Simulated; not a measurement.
# LiRhF6, r2SCAN with spin-orbit coupling: a self-consistent calculation at fixed positions

Program: an electronic-structure code (development build), plane waves with its own PAW datasets. The cell is strained, with displaced atoms. It was generated, and needn't be a real material.

## Input

Lengths are in Å, energies in eV and positions fractional. Keys for the starting density, mixing and convergence are left out.

```yaml
crystal:
  lattice:
    - [2.524345, 4.329247, 0.005793]
    - [-2.625671, 4.387747, 0.030701]
    - [0.011351, -2.886696, 4.528525]
  atoms:
    - { symbol: Li, position: [0.489223, 0.50343, 0.482561] }
    - { symbol: Rh, position: [0.980755, 0.006298, 0.996164], spin: 1, spin_axis: [0.00211, -0.53752, 0.84325] }
    - { symbol: F, position: [0.240702, 0.875257, 0.762152] }
    - { symbol: F, position: [0.644255, 0.239553, 0.762055] }
    - { symbol: F, position: [0.898462, 0.634324, 0.762441] }
    - { symbol: F, position: [0.77628, 0.113022, 0.243015] }
    - { symbol: F, position: [0.361774, 0.76439, 0.242279] }
    - { symbol: F, position: [0.106725, 0.348401, 0.224403] }
kpoints:
  mp_grid: { grid: [4, 4, 4], shift: [0.0, 0.5, 0.5] }
magnetization:
  noncollinear: true
  spin_orbit: true
scf:
  occupations: { method: fermi_dirac }
hamiltonian:
  pseudopotentials: { kind: paw_fr }
  xc: r2scan
basis:
  ecutwfc: 500
```

## Result

- Free energy: -11470.2713 eV per cell, -1433.7839 eV per atom (its zero depends on the PAW datasets)
- Energy extrapolated to zero smearing: -11470.2147 eV per cell
- Valence electrons: 62
- k-points at the start of the run: 64
- Spin: spinor wavefunctions
- Total spin moment of the cell: about (0.0, -1.1, 1.7) μB

Electrons near each atom are the smooth valence density's integral over a sphere (radii in Å: Li 1.40, Rh 1.40, F 0.96). The spheres may overlap, only waves up to 11 Å⁻¹ are summed, and the values aren't ionic charges. The spin moments are the program's own, under a smooth weight round each atom that overlaps its neighbours', so an atom can show some of a neighbour's spin and they needn't add up to the total.

| Atom | Electrons | Spin moment (x, y, z), μB |
|---|---|---|
| Li 1 | 3.13 | 0.00, -0.01, 0.01 |
| Rh 2 | 17.51 | 0.01, -0.61, 0.96 |
| F 3 | 6.70 | 0.00, -0.10, 0.17 |
| F 4 | 6.73 | 0.00, -0.11, 0.18 |
| F 5 | 6.71 | 0.00, -0.12, 0.18 |
| F 6 | 6.76 | 0.00, -0.15, 0.24 |
| F 7 | 6.70 | 0.00, -0.07, 0.11 |
| F 8 | 6.73 | 0.00, -0.12, 0.18 |

Long-wave Fourier components of the smooth valence density, as the integral over the cell of the density times exp(-iG·r), in electrons:

| h k l | d, Å | Re | Im |
|---|---|---|---|
| 0 0 1 | 4.540 | 14.0 | 0.12 |
| 0 1 0 | 4.270 | 13.0 | -0.47 |
| 1 0 0 | 4.173 | 13.8 | 1.21 |
| 1 1 -1 | 4.141 | 13.6 | 0.69 |
| 0 1 -1 | 3.720 | 18.9 | -0.49 |
| 1 0 -1 | 3.696 | 19.1 | 0.94 |
| 1 1 0 | 3.684 | 19.8 | 0.13 |
| 0 1 1 | 2.727 | 6.27 | -1.23 |
| 1 0 1 | 2.685 | 7.56 | 1.13 |
| 1 1 -2 | 2.673 | 6.28 | -0.54 |
| 1 -1 0 | 2.574 | -3.63 | 2.20 |
| 1 2 -1 | 2.555 | -2.97 | -0.21 |
| 2 1 -1 | 2.506 | -2.33 | 2.07 |
| 1 0 -2 | 2.319 | 5.28 | 1.52 |

This state isn't known to be the ground state.
